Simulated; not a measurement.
# Gd2Au2Sb2, PBE +U: a self-consistent calculation at fixed positions

Program: an electronic-structure code (development build), plane waves with its own PAW datasets. The cell is a known structure type with other elements put in, at an estimated volume. It was generated, and needn't be a real material.

## Input

Lengths are in Å, energies in eV and positions fractional. Keys for the starting density, mixing and convergence are left out.

```yaml
crystal:
  lattice:
    - [4.60085633, 0.0, 0.0]
    - [-2.30042816, 3.98446352, 0.0]
    - [0.0, 0.0, 8.26231871]
  atoms:
    - { symbol: Gd, position: [0.0, 0.0, 0.25] }
    - { symbol: Gd, position: [0.0, 0.0, 0.75] }
    - { symbol: Au, position: [0.3333, 0.6667, 0.044] }
    - { symbol: Au, position: [0.6666, 0.3333, 0.544] }
    - { symbol: Sb, position: [0.3333, 0.6667, 0.48] }
    - { symbol: Sb, position: [0.6666, 0.3333, 0.98] }
kpoints:
  mp_grid: { grid: [5, 5, 2], shift: [0.0, 0.0, 0.0] }
magnetization:
  spin_polarized: true
scf:
  occupations: { method: gaussian, width: 0.2137 }
hamiltonian:
  pseudopotentials: { kind: paw }
  xc: pbe
  hubbard:
    projectors: all-electron-ortho-atomic
    sites: [{ species: Gd, l: f, u: 7.71, j: 0.69 }]
basis:
  ecutwfc: 420
```

## Result

- Free energy: -57936.2220 eV per cell, -9656.0370 eV per atom (its zero depends on the PAW datasets)
- Energy extrapolated to zero smearing: -57936.1766 eV per cell
- Valence electrons: 104
- k-points at the start of the run: 18
- Spin: collinear
- Total spin moment of the cell: about 15.1 μB

Electrons near each atom are the smooth valence density's integral over a sphere (radii in Å: Gd 1.40, Au 1.40, Sb 1.40). The spheres may overlap, only waves up to 11 Å⁻¹ are summed, and the values aren't ionic charges. The spin moments are the program's own, from other spheres that don't overlap.

| Atom | Electrons | Spin moment, μB |
|---|---|---|
| Gd 1 | 15.62 | 7.22 |
| Gd 2 | 15.62 | 7.22 |
| Au 3 | 17.97 | 0.02 |
| Au 4 | 17.97 | 0.02 |
| Sb 5 | 13.24 | -0.02 |
| Sb 6 | 13.24 | -0.02 |

Long-wave Fourier components of the smooth valence density, as its integral over the cell times exp(-iG·r), in electrons:

| h k l | d, Å | Re | Im |
|---|---|---|---|
| 0 0 2 | 4.131 | 20.2 | -9.86 |
| 0 1 0 | 3.985 | 0.17 | 0.00 |
| 1 0 0 | 3.985 | 0.16 | -0.01 |
| 1 -1 0 | 3.985 | 0.16 | -0.01 |
| 0 1 1 | 3.589 | 8.59 | 4.94 |
| 0 1 -1 | 3.589 | -8.59 | 4.94 |
| 1 0 1 | 3.589 | -8.59 | -4.94 |
| 1 0 -1 | 3.589 | 8.59 | -4.94 |
| 1 -1 1 | 3.589 | 8.59 | 4.94 |
| 1 -1 -1 | 3.589 | -8.59 | 4.94 |
| 0 1 2 | 2.868 | -37.6 | 3.74 |
| 0 1 -2 | 2.868 | -37.6 | -3.74 |
| 1 0 2 | 2.868 | -37.6 | 3.74 |
| 1 0 -2 | 2.868 | -37.6 | -3.75 |

This state isn't known to be the ground state.
